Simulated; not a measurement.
# Ce2N6B2, r2SCAN +U: a self-consistent calculation at fixed positions

Program: an electronic-structure code (development build), plane waves with its own PAW datasets. The cell is a known structure type with other elements put in, at an estimated volume. It was generated, and needn't be a real material.

## Input

Lengths are in Å, energies in eV and positions fractional. Keys for the starting density, mixing and convergence are left out.

```yaml
crystal:
  lattice:
    - [6.44753615, 0.0, 0.0]
    - [0.0, 5.17597417, 0.0]
    - [-1.27286239, 0.0, 4.0301353]
  atoms:
    - { symbol: Ce, position: [0.7755, 0.25, 0.6209] }
    - { symbol: Ce, position: [0.2245, 0.75, 0.3791] }
    - { symbol: "N", position: [0.376, 0.25, 0.311] }
    - { symbol: "N", position: [0.624, 0.75, 0.689] }
    - { symbol: B, position: [0.215, 0.25, 0.999] }
    - { symbol: B, position: [0.785, 0.75, 0.001] }
    - { symbol: "N", position: [0.179, 0.018, 0.845] }
    - { symbol: "N", position: [0.821, 0.518, 0.155] }
    - { symbol: "N", position: [0.821, 0.982, 0.155] }
    - { symbol: "N", position: [0.179, 0.482, 0.845] }
kpoints:
  mp_grid: { grid: [3, 4, 5], shift: [0.0, 0.5, 0.0] }
magnetization:
  spin_polarized: true
scf:
  occupations: { method: cold, width: 0.1427 }
hamiltonian:
  pseudopotentials: { kind: paw }
  xc: r2scan
  hubbard:
    projectors: all-electron-ortho-atomic
    sites: [{ species: Ce, l: f, u_eff: 4.27 }]
basis:
  ecutwfc: 500
```

## Result

- Free energy: -15802.4202 eV per cell, -1580.2420 eV per atom (its zero depends on the PAW datasets)
- Energy extrapolated to zero smearing: -15802.4224 eV per cell
- Valence electrons: 60
- k-points at the start of the run: 16
- Spin: collinear
- Total spin moment of the cell: about 4.0 μB

Electrons near each atom are the smooth valence density's integral over a sphere (radii in Å: Ce 1.40, N 1.02, B 1.15). The spheres may overlap, only waves up to 11 Å⁻¹ are summed, and the values aren't ionic charges. The spin moments are the program's own, from other spheres that don't overlap.

| Atom | Electrons | Spin moment, μB |
|---|---|---|
| Ce 1 | 9.19 | -0.80 |
| Ce 2 | 9.19 | -0.80 |
| N 3 | 4.87 | 0.58 |
| N 4 | 4.87 | 0.58 |
| B 5 | 5.28 | -0.02 |
| B 6 | 5.28 | -0.02 |
| N 7 | 5.00 | 0.47 |
| N 8 | 5.00 | 0.47 |
| N 9 | 5.00 | 0.47 |
| N 10 | 5.00 | 0.47 |

Long-wave Fourier components of the smooth valence density, as its integral over the cell times exp(-iG·r), in electrons:

| h k l | d, Å | Re | Im |
|---|---|---|---|
| 1 0 0 | 6.148 | 5.36 | 0.00 |
| 0 0 1 | 4.030 | 0.09 | 0.00 |
| 1 0 -1 | 3.962 | 7.31 | 0.00 |
| 1 1 0 | 3.960 | 2.14 | 0.00 |
| 1 -1 0 | 3.960 | -2.14 | 0.00 |
| 0 1 1 | 3.180 | 1.54 | 0.00 |
| 0 1 -1 | 3.180 | -1.54 | 0.00 |
| 1 1 -1 | 3.146 | -15.0 | 0.00 |
| 1 -1 -1 | 3.146 | 15.0 | 0.00 |
| 2 0 0 | 3.074 | -20.1 | 0.00 |
| 1 0 1 | 2.984 | 4.60 | 0.00 |
| 2 0 -1 | 2.902 | -14.2 | 0.00 |
| 2 1 0 | 2.643 | 6.45 | 0.00 |
| 2 -1 0 | 2.643 | -6.45 | 0.00 |

This state isn't known to be the ground state. An open f shell has many self-consistent states, and a run often ends in a higher one.
